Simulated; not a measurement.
# O9P3KIr, a composed functional: a self-consistent calculation at fixed positions

Program: an electronic-structure code (development build), plane waves with its own PAW datasets. The cell is a known structure type with other elements put in, at an estimated volume. It was generated, and needn't be a real material.

## Input

Lengths are in Å, energies in eV and positions fractional. Keys for the starting density, mixing and convergence are left out.

```yaml
crystal:
  lattice:
    - [5.045288, 2.912898, 2.324127]
    - [-5.045288, 2.912898, 2.324127]
    - [0.0, -5.825796, 2.324127]
  atoms:
    - { symbol: O, position: [0.6401, 0.9022, 0.9425] }
    - { symbol: O, position: [0.9425, 0.6401, 0.9022] }
    - { symbol: O, position: [0.9022, 0.9425, 0.6401] }
    - { symbol: P, position: [0.4795, 0.0311, 0.8974] }
    - { symbol: P, position: [0.8974, 0.4795, 0.0311] }
    - { symbol: P, position: [0.0311, 0.8974, 0.4795] }
    - { symbol: O, position: [0.2751, 0.8695, 0.6217] }
    - { symbol: O, position: [0.6217, 0.2751, 0.8695] }
    - { symbol: O, position: [0.8695, 0.6217, 0.2751] }
    - { symbol: K, position: [0.4933, 0.4933, 0.4933] }
    - { symbol: O, position: [0.3653, 0.0995, 0.0686] }
    - { symbol: O, position: [0.0686, 0.3653, 0.0995] }
    - { symbol: O, position: [0.0995, 0.0686, 0.3653] }
    - { symbol: Ir, position: [0.0, 0.0, 0.0] }
kpoints:
  mp_grid: { grid: [4, 4, 4], shift: [0.0, 0.0, 0.0] }
magnetization:
  spin_polarized: false
scf:
  occupations: { method: fermi_dirac, width: 0.0195 }
  lower_state_search: "off"
hamiltonian:
  pseudopotentials: { kind: paw }
  xc:
    exchange: { pbe: { weight: 1.0, kappa: 0.976, mu: 0.1491 } }
    correlation: lyp
basis:
  ecutwfc: 420
```

## Result

- Free energy: -20634.2917 eV per cell, -1473.8780 eV per atom (its zero depends on the PAW datasets)
- Energy extrapolated to zero smearing: -20634.2847 eV per cell
- Valence electrons: 95
- k-points at the start of the run: 14
- Spin: not polarised

Electrons near each atom are the smooth valence density's integral over a sphere (radii in Å: O 0.95, P 1.39, K 1.40, Ir 1.40). The spheres may overlap, only waves up to 11 Å⁻¹ are summed, and the values aren't ionic charges.

| Atom | Electrons |
|---|---|
| O 1 | 5.96 |
| O 2 | 5.96 |
| O 3 | 5.96 |
| P 4 | 9.65 |
| P 5 | 9.65 |
| P 6 | 9.65 |
| O 7 | 6.01 |
| O 8 | 6.01 |
| O 9 | 6.01 |
| K 10 | 7.83 |
| O 11 | 5.95 |
| O 12 | 5.95 |
| O 13 | 5.95 |
| Ir 14 | 16.34 |

Long-wave Fourier components of the smooth valence density, as its integral over the cell times exp(-iG·r), in electrons:

| h k l | d, Å | Re | Im |
|---|---|---|---|
| 0 1 0 | 5.450 | 20.6 | 2.72 |
| 1 0 0 | 5.450 | 20.6 | 2.72 |
| 0 0 1 | 5.450 | 20.6 | 2.72 |
| 1 -1 0 | 5.045 | 16.0 | -17.3 |
| 0 1 -1 | 5.045 | 16.0 | -17.3 |
| 1 0 -1 | 5.045 | 16.0 | 17.3 |
| 1 -1 1 | 3.702 | -7.87 | -6.24 |
| 1 -1 -1 | 3.702 | -7.87 | 6.24 |
| 1 1 -1 | 3.702 | -7.87 | -6.24 |
| 0 1 1 | 3.238 | 3.82 | -0.56 |
| 1 0 1 | 3.238 | 3.82 | -0.56 |
| 1 1 0 | 3.238 | 3.82 | -0.56 |
| 0 2 -1 | 2.985 | 12.6 | 0.10 |
| 1 -2 0 | 2.985 | 10.3 | 1.33 |

This state isn't known to be the ground state.
